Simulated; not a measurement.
# Tl4O6C2F, r2SCAN: a self-consistent calculation at fixed positions

Program: an electronic-structure code (development build), plane waves with its own PAW datasets. The cell is a crystal's, with a point defect. It was generated, and needn't be a real material.

## Input

Lengths are in Å, energies in eV and positions fractional. Keys for the starting density, mixing and convergence are left out.

```yaml
crystal:
  lattice:
    - [-0.024699, 5.264987, -0.092043]
    - [6.206732, -2.661316, 0.040955]
    - [-2.261428, 2.751985, -6.296765]
  atoms:
    - { symbol: Tl, position: [0.077117, 0.824287, 0.694766] }
    - { symbol: Tl, position: [0.917518, 0.169322, 0.319821] }
    - { symbol: Tl, position: [0.363908, 0.465744, 0.74319] }
    - { symbol: Tl, position: [0.646305, 0.539961, 0.24904] }
    - { symbol: O, position: [0.380347, 0.198311, 0.007086] }
    - { symbol: O, position: [0.181572, 0.8081, 0.019656] }
    - { symbol: O, position: [0.599573, 0.809626, 0.99314] }
    - { symbol: O, position: [0.847676, 0.192212, 0.97724] }
    - { symbol: O, position: [0.687073, 0.00091, 0.673331] }
    - { symbol: O, position: [0.339671, 0.022536, 0.340037] }
    - { symbol: C, position: [0.603958, 0.146479, 0.899992] }
    - { symbol: C, position: [0.405844, 0.87084, 0.106261] }
    - { symbol: F, position: [0.199836, 0.595763, 0.201036] }
kpoints:
  mp_grid: { grid: [4, 3, 3], shift: [0.5, 0.5, 0.5] }
magnetization:
  spin_polarized: false
scf:
  occupations: { method: fermi_dirac }
  lower_state_search: "off"
hamiltonian:
  pseudopotentials: { kind: paw }
  xc: r2scan
total_charge: -1
basis:
  ecutwfc: 500
```

## Result

- Free energy: -50544.7970 eV per cell, -3888.0613 eV per atom (its zero depends on the PAW datasets)
- Energy extrapolated to zero smearing: -50544.7970 eV per cell
- Valence electrons: 104
- k-points at the start of the run: 18
- Spin: not polarised

Electrons near each atom are the smooth valence density's integral over a sphere (radii in Å: Tl 1.40, O 0.95, C 1.06, F 0.96). The spheres may overlap, only waves up to 11 Å⁻¹ are summed, and the values aren't ionic charges.

| Atom | Electrons |
|---|---|
| Tl 1 | 11.17 |
| Tl 2 | 11.19 |
| Tl 3 | 11.21 |
| Tl 4 | 11.21 |
| O 5 | 6.06 |
| O 6 | 5.86 |
| O 7 | 6.28 |
| O 8 | 5.74 |
| O 9 | 5.69 |
| O 10 | 5.67 |
| C 11 | 5.20 |
| C 12 | 5.81 |
| F 13 | 6.73 |

Long-wave Fourier components of the smooth valence density, as its integral over the cell times exp(-iG·r), in electrons:

| h k l | d, Å | Re | Im |
|---|---|---|---|
| 0 0 1 | 6.250 | 15.2 | -5.95 |
| 0 1 0 | 5.830 | 7.08 | 3.22 |
| 0 1 -1 | 5.235 | 5.66 | -3.03 |
| 1 -1 1 | 4.753 | -6.77 | 6.38 |
| 1 0 0 | 4.653 | -5.74 | -5.98 |
| 1 0 1 | 4.330 | -4.03 | -3.77 |
| 1 -1 0 | 4.239 | -3.50 | 4.51 |
| 0 1 1 | 3.687 | -3.78 | 6.68 |
| 1 -1 2 | 3.449 | -13.2 | 0.27 |
| 1 0 -1 | 3.329 | -10.6 | -1.47 |
| 1 -2 1 | 3.261 | 14.7 | -4.67 |
| 0 1 -2 | 3.249 | -0.33 | -8.19 |
| 1 1 0 | 3.235 | 16.6 | 5.38 |
| 0 0 2 | 3.125 | -14.5 | -2.49 |

This state isn't known to be the ground state.
